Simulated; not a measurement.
# Sc4Sn4Mg2, a composed functional: a self-consistent calculation at fixed positions

Program: an electronic-structure code (development build), plane waves with its own PAW datasets. The cell is a known structure type with other elements put in, at an estimated volume, with no exact symmetry. It was generated, and needn't be a real material.

## Input

Lengths are in Å, energies in eV and positions fractional. Keys for the starting density, mixing and convergence are left out.

```yaml
crystal:
  lattice:
    - [7.61953713, 0.04156741, 0.03047201]
    - [0.04156741, 7.58451654, -0.03727965]
    - [0.01667405, -0.02039857, 4.13256627]
  atoms:
    - { symbol: Sc, position: [0.16473, 0.67774, 0.502313] }
    - { symbol: Sc, position: [0.323824, 0.176692, 0.499208] }
    - { symbol: Sc, position: [0.833551, 0.318713, 0.480015] }
    - { symbol: Sc, position: [0.667999, 0.827785, 0.498774] }
    - { symbol: Sn, position: [0.371581, 0.873114, 0.995708] }
    - { symbol: Sn, position: [0.130441, 0.381791, 0.994857] }
    - { symbol: Sn, position: [0.635152, 0.122358, 0.998414] }
    - { symbol: Sn, position: [0.875149, 0.632145, 0.999875] }
    - { symbol: Mg, position: [0.000324, 0.005604, 2.1e-05] }
    - { symbol: Mg, position: [0.502772, 0.50458, 0.98949] }
kpoints:
  mp_grid: { grid: [3, 3, 4], shift: [0.5, 0.0, 0.5] }
magnetization:
  spin_polarized: false
scf:
  occupations: { method: fermi_dirac }
  lower_state_search: "off"
hamiltonian:
  pseudopotentials: { kind: paw }
  xc: { exchange: { b88: 0.89, slater: 0.11 }, correlation: lda }
basis:
  ecutwfc: 420
```

## Result

- Free energy: -36799.2253 eV per cell, -3679.9225 eV per atom (its zero depends on the PAW datasets)
- Energy extrapolated to zero smearing: -36799.1400 eV per cell
- Valence electrons: 120
- k-points at the start of the run: 18
- Spin: not polarised

Electrons near each atom are the smooth valence density's integral over a sphere (radii in Å: Sc 1.40, Sn 1.40, Mg 1.40). The spheres may overlap, only waves up to 11 Å⁻¹ are summed, and the values aren't ionic charges.

| Atom | Electrons |
|---|---|
| Sc 1 | 9.48 |
| Sc 2 | 9.45 |
| Sc 3 | 9.46 |
| Sc 4 | 9.48 |
| Sn 5 | 12.51 |
| Sn 6 | 12.54 |
| Sn 7 | 12.52 |
| Sn 8 | 12.53 |
| Mg 9 | 8.89 |
| Mg 10 | 8.86 |

Long-wave Fourier components of the smooth valence density, as its integral over the cell times exp(-iG·r), in electrons:

| h k l | d, Å | Re | Im |
|---|---|---|---|
| 1 0 0 | 7.619 | 1.20 | 0.01 |
| 0 1 0 | 7.584 | 0.65 | 0.77 |
| 1 1 0 | 5.405 | -12.6 | 0.65 |
| 1 -1 0 | 5.346 | -12.9 | 1.74 |
| 0 0 1 | 4.132 | 25.6 | 0.27 |
| 2 0 0 | 3.809 | -2.46 | -0.75 |
| 0 2 0 | 3.792 | -2.65 | -0.97 |
| 1 0 1 | 3.645 | 1.12 | -0.55 |
| 0 1 -1 | 3.644 | 0.49 | 1.04 |
| 1 0 -1 | 3.620 | -1.36 | 1.25 |
| 0 1 1 | 3.614 | -1.22 | 0.64 |
| 2 1 0 | 3.419 | -5.79 | 2.14 |
| 1 2 0 | 3.410 | 6.49 | -1.65 |
| 2 -1 0 | 3.389 | 3.18 | -1.18 |

This state isn't known to be the ground state.
